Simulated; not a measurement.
# Cl6Rb2Zr, r2SCAN: a self-consistent calculation at fixed positions

Program: an electronic-structure code (development build), plane waves with its own PAW datasets. The cell is a crystal's, with a point defect. It was generated, and needn't be a real material. It carries a charge of -1 e.

## Input

Lengths are in Å, energies in eV and positions fractional. Keys for the starting density, mixing and convergence are left out.

```yaml
crystal:
  lattice:
    - [-0.11782, 5.171167, 5.151885]
    - [5.278919, -0.06525, 5.099315]
    - [5.253871, 5.093549, -0.040203]
  atoms:
    - { symbol: Cl, position: [0.007904, 0.992896, 0.992794] }
    - { symbol: Rb, position: [0.258334, 0.225738, 0.254892] }
    - { symbol: Rb, position: [0.757437, 0.772659, 0.731904] }
    - { symbol: Cl, position: [0.768797, 0.230241, 0.25005] }
    - { symbol: Cl, position: [0.230764, 0.752833, 0.257645] }
    - { symbol: Zr, position: [0.247405, 0.744314, 0.752725] }
    - { symbol: Cl, position: [0.764318, 0.245564, 0.747391] }
    - { symbol: Cl, position: [0.246509, 0.233745, 0.773416] }
    - { symbol: Cl, position: [0.764184, 0.757689, 0.238962] }
kpoints:
  mp_grid: { grid: [3, 3, 3], shift: [0.0, 0.0, 0.5] }
magnetization:
  spin_polarized: false
scf:
  occupations: { method: fermi_dirac, width: 0.0323 }
  lower_state_search: "off"
hamiltonian:
  pseudopotentials: { kind: paw }
  xc: r2scan
total_charge: -1
basis:
  ecutwfc: 500
```

## Result

- Free energy: -17252.6748 eV per cell, -1916.9639 eV per atom (its zero depends on the PAW datasets)
- Energy extrapolated to zero smearing: -17252.6559 eV per cell
- Valence electrons: 73
- k-points at the start of the run: 14
- Spin: not polarised

Electrons near each atom are the smooth valence density's integral over a sphere (radii in Å: Cl 1.28, Rb 1.40, Zr 1.40). The spheres may overlap, only waves up to 11 Å⁻¹ are summed, and the values aren't ionic charges.

| Atom | Electrons |
|---|---|
| Cl 1 | 6.23 |
| Rb 2 | 7.46 |
| Rb 3 | 7.46 |
| Cl 4 | 6.23 |
| Cl 5 | 6.18 |
| Zr 6 | 9.80 |
| Cl 7 | 6.18 |
| Cl 8 | 6.17 |
| Cl 9 | 6.16 |

Long-wave Fourier components of the smooth valence density, as the integral over the cell of the density times exp(-iG·r), in electrons:

| h k l | d, Å | Re | Im |
|---|---|---|---|
| 1 0 0 | 6.110 | 8.60 | -3.66 |
| 0 1 0 | 6.029 | 9.45 | 3.62 |
| 0 0 1 | 5.992 | 5.79 | 3.46 |
| 1 1 1 | 5.932 | 5.28 | 3.53 |
| 0 1 1 | 5.323 | 0.55 | -1.11 |
| 1 0 1 | 5.164 | 6.94 | -1.40 |
| 1 1 0 | 5.145 | 7.25 | 1.35 |
| 1 -1 0 | 3.758 | 2.96 | -0.59 |
| 1 0 -1 | 3.733 | 2.97 | -1.03 |
| 1 2 1 | 3.667 | 2.76 | -0.24 |
| 1 1 2 | 3.657 | 2.72 | 0.20 |
| 2 1 1 | 3.648 | 8.53 | -0.17 |
| 0 1 -1 | 3.641 | 8.23 | -0.21 |
| 1 -1 -1 | 3.232 | 5.30 | 1.91 |

This state isn't known to be the ground state.
